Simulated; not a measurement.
# I2V4O8, PBE: a self-consistent calculation at fixed positions

Program: an electronic-structure code (development build), plane waves with its own PAW datasets. The cell is a known structure type with other elements put in, at an estimated volume. It was generated, and needn't be a real material.

## Input

Lengths are in Å, energies in eV and positions fractional. Keys for the starting density, mixing and convergence are left out.

```yaml
crystal:
  lattice:
    - [0.0, 4.543577, 4.543577]
    - [4.543577, 0.0, 4.543577]
    - [4.543577, 4.543577, 0.0]
  atoms:
    - { symbol: I, position: [0.0, 0.0, 0.0] }
    - { symbol: I, position: [0.25, 0.25, 0.25] }
    - { symbol: V, position: [0.625, 0.625, 0.625] }
    - { symbol: V, position: [0.125, 0.625, 0.625] }
    - { symbol: V, position: [0.625, 0.625, 0.125] }
    - { symbol: V, position: [0.625, 0.125, 0.625] }
    - { symbol: O, position: [0.3855, 0.3855, 0.3855] }
    - { symbol: O, position: [0.4065, 0.8645, 0.8645] }
    - { symbol: O, position: [0.3855, 0.3855, 0.8435] }
    - { symbol: O, position: [0.8645, 0.4065, 0.8645] }
    - { symbol: O, position: [0.8435, 0.3855, 0.3855] }
    - { symbol: O, position: [0.8645, 0.8645, 0.8645] }
    - { symbol: O, position: [0.3855, 0.8435, 0.3855] }
    - { symbol: O, position: [0.8645, 0.8645, 0.4065] }
kpoints:
  mp_grid: { grid: [4, 4, 4], shift: [0.0, 0.0, 0.0] }
magnetization:
  spin_polarized: false
scf:
  occupations: { method: fermi_dirac }
  lower_state_search: "off"
hamiltonian:
  pseudopotentials: { kind: paw }
  xc: pbe
basis:
  ecutwfc: 420
```

## Result

- Free energy: -31206.6145 eV per cell, -2229.0439 eV per atom (its zero depends on the PAW datasets)
- Energy extrapolated to zero smearing: -31206.3246 eV per cell
- Valence electrons: 134
- k-points at the start of the run: 8
- Spin: not polarised

Electrons near each atom are the smooth valence density's integral over a sphere (radii in Å: I 1.40, V 1.40, O 0.95). The spheres may overlap, only waves up to 11 Å⁻¹ are summed, and the values aren't ionic charges.

| Atom | Electrons |
|---|---|
| I 1 | 15.13 |
| I 2 | 15.13 |
| V 3 | 12.02 |
| V 4 | 12.02 |
| V 5 | 12.02 |
| V 6 | 12.02 |
| O 7 | 5.62 |
| O 8 | 5.62 |
| O 9 | 5.62 |
| O 10 | 5.62 |
| O 11 | 5.62 |
| O 12 | 5.62 |
| O 13 | 5.62 |
| O 14 | 5.62 |

Long-wave Fourier components of the smooth valence density, as its integral over the cell times exp(-iG·r), in electrons:

| h k l | d, Å | Re | Im |
|---|---|---|---|
| 0 0 1 | 5.247 | -4.58 | 4.58 |
| 0 1 0 | 5.247 | -4.58 | 4.58 |
| 1 0 0 | 5.247 | -4.58 | 4.58 |
| 1 1 1 | 5.247 | -4.58 | -4.58 |
| 0 1 -1 | 3.213 | 21.7 | 0.00 |
| 1 0 -1 | 3.213 | 21.7 | 0.00 |
| 1 1 2 | 3.213 | 21.7 | 0.00 |
| 1 2 1 | 3.213 | 21.7 | 0.00 |
| 1 -1 0 | 3.213 | 21.7 | 0.00 |
| 2 1 1 | 3.213 | 21.7 | 0.00 |
| 0 1 2 | 2.740 | 19.3 | 19.3 |
| 0 2 1 | 2.740 | 19.3 | 19.3 |
| 1 0 2 | 2.740 | 19.3 | 19.3 |
| 1 1 -1 | 2.740 | 19.3 | -19.3 |

This state isn't known to be the ground state.
